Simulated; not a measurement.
# N8, a composed functional: a self-consistent calculation at fixed positions

Program: an electronic-structure code (development build), plane waves with its own PAW datasets. The cell is strained, with displaced atoms. It was generated, and needn't be a real material.

## Input

Lengths are in Å, energies in eV and positions fractional. Keys for the starting density, mixing and convergence are left out.

```yaml
crystal:
  lattice:
    - [5.65270693, -0.10488347, 0.00438148]
    - [-0.10488347, 5.64704123, -0.01719595]
    - [0.00438148, -0.01719595, 5.6136332]
  atoms:
    - { symbol: "N", position: [0.06810739, 0.04982451, 0.08135087] }
    - { symbol: "N", position: [0.45930884, 0.95690622, 0.55525932] }
    - { symbol: "N", position: [0.55529848, 0.44066199, 0.93950368] }
    - { symbol: "N", position: [0.95499373, 0.54041738, 0.4447178] }
    - { symbol: "N", position: [0.93931297, 0.96097458, 0.94475965] }
    - { symbol: "N", position: [0.54189502, 0.04932335, 0.46368959] }
    - { symbol: "N", position: [0.4547372, 0.53819176, 0.04981271] }
    - { symbol: "N", position: [0.03442977, 0.44143451, 0.5365082] }
kpoints:
  mp_grid: { grid: [2, 2, 2], shift: [0, 0, 0] }
magnetization:
  spin_polarized: false
scf:
  occupations: { method: cold, width: 0.1057 }
hamiltonian:
  pseudopotentials: { kind: paw }
  xc:
    exchange: pbe
    correlation: pbe
    exx: [{ coeff: 0.386, omega: 0.811 }, { coeff: 0.106 }]
basis:
  ecutwfc: 420
```

## Result

The hybrid ran on the mesh above. Its free energy and density were then corrected to a 3×3×3 mesh, by adding the change that a PBE run showed between the two meshes.

- Free energy: -3056.6591 eV per cell, -382.0824 eV per atom (its zero depends on the PAW datasets)
- Valence electrons: 40
- k-points at the start of the run: 8
- Spin: not polarised

Electrons near each atom are the smooth valence density's integral over a sphere (radii in Å: N 1.02). The spheres may overlap, only waves up to 11 Å⁻¹ are summed, and the values aren't ionic charges.

| Atom | Electrons |
|---|---|
| N 1 | 5.32 |
| N 2 | 6.57 |
| N 3 | 5.88 |
| N 4 | 6.40 |
| N 5 | 5.31 |
| N 6 | 6.57 |
| N 7 | 5.88 |
| N 8 | 6.40 |

Long-wave Fourier components of the smooth valence density, as its integral over the cell times exp(-iG·r), in electrons:

| h k l | d, Å | Re | Im |
|---|---|---|---|
| 1 0 0 | 5.650 | -0.30 | 0.39 |
| 0 1 0 | 5.644 | 0.14 | -1.48 |
| 0 0 1 | 5.614 | -0.73 | -0.37 |
| 1 -1 0 | 4.069 | -0.57 | -0.50 |
| 0 1 -1 | 3.992 | -0.27 | -0.16 |
| 1 0 1 | 3.985 | -1.47 | -1.66 |
| 1 0 -1 | 3.979 | 0.40 | 1.42 |
| 0 1 1 | 3.968 | -0.36 | 0.27 |
| 1 1 0 | 3.921 | -0.71 | -0.62 |
| 1 -1 1 | 3.303 | 23.8 | -0.99 |
| 1 -1 -1 | 3.286 | 24.0 | 0.07 |
| 1 1 -1 | 3.219 | 24.0 | 0.54 |
| 1 1 1 | 3.209 | 22.8 | 0.50 |
| 2 0 0 | 2.825 | 20.0 | -0.18 |

This state isn't known to be the ground state.
